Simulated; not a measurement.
# Ir4Tm2, PBE: a self-consistent calculation at fixed positions

Program: an electronic-structure code (development build), plane waves with its own PAW datasets. The cell is a known structure type with other elements put in, at an estimated volume. It was generated, and needn't be a real material.

## Input

Lengths are in Å, energies in eV and positions fractional. Keys for the starting density, mixing and convergence are left out.

```yaml
crystal:
  lattice:
    - [0.0, 3.752497, 3.752497]
    - [3.752497, 0.0, 3.752497]
    - [3.752497, 3.752497, 0.0]
  atoms:
    - { symbol: Ir, position: [0.625, 0.625, 0.625] }
    - { symbol: Ir, position: [0.125, 0.625, 0.625] }
    - { symbol: Ir, position: [0.625, 0.625, 0.125] }
    - { symbol: Ir, position: [0.625, 0.125, 0.625] }
    - { symbol: Tm, position: [0.0, 0.0, 0.0] }
    - { symbol: Tm, position: [0.25, 0.25, 0.25] }
kpoints:
  mp_grid: { grid: [4, 4, 4], shift: [0.0, 0.0, 0.0] }
magnetization:
  spin_polarized: false
scf:
  occupations: { method: fermi_dirac }
  lower_state_search: "off"
hamiltonian:
  pseudopotentials: { kind: paw }
  xc: pbe
basis:
  ecutwfc: 420
```

## Result

- Free energy: -73567.9673 eV per cell, -12261.3279 eV per atom (its zero depends on the PAW datasets)
- Energy extrapolated to zero smearing: -73567.5362 eV per cell
- Valence electrons: 114
- k-points at the start of the run: 8
- Spin: not polarised

Electrons near each atom are the smooth valence density's integral over a sphere (radii in Å: Ir 1.40, Tm 1.40). The spheres may overlap, only waves up to 11 Å⁻¹ are summed, and the values aren't ionic charges.

| Atom | Electrons |
|---|---|
| Ir 1 | 16.22 |
| Ir 2 | 16.22 |
| Ir 3 | 16.22 |
| Ir 4 | 16.22 |
| Tm 5 | 21.00 |
| Tm 6 | 21.00 |

Long-wave Fourier components of the smooth valence density, as its integral over the cell times exp(-iG·r), in electrons:

| h k l | d, Å | Re | Im |
|---|---|---|---|
| 0 0 1 | 4.333 | 0.33 | -0.33 |
| 0 1 0 | 4.333 | 0.33 | -0.33 |
| 1 0 0 | 4.333 | 0.33 | -0.33 |
| 1 1 1 | 4.333 | 0.33 | 0.33 |
| 0 1 -1 | 2.653 | 29.0 | 0.00 |
| 1 0 -1 | 2.653 | 29.0 | 0.00 |
| 1 1 2 | 2.653 | 29.0 | 0.00 |
| 1 -1 0 | 2.653 | 29.0 | 0.00 |
| 1 2 1 | 2.653 | 29.0 | 0.00 |
| 2 1 1 | 2.653 | 29.0 | 0.00 |
| 0 1 2 | 2.263 | 22.9 | 22.9 |
| 0 2 1 | 2.263 | 22.9 | 22.9 |
| 1 0 2 | 2.263 | 22.9 | 22.9 |
| 1 1 -1 | 2.263 | 22.9 | -22.9 |

This state isn't known to be the ground state.
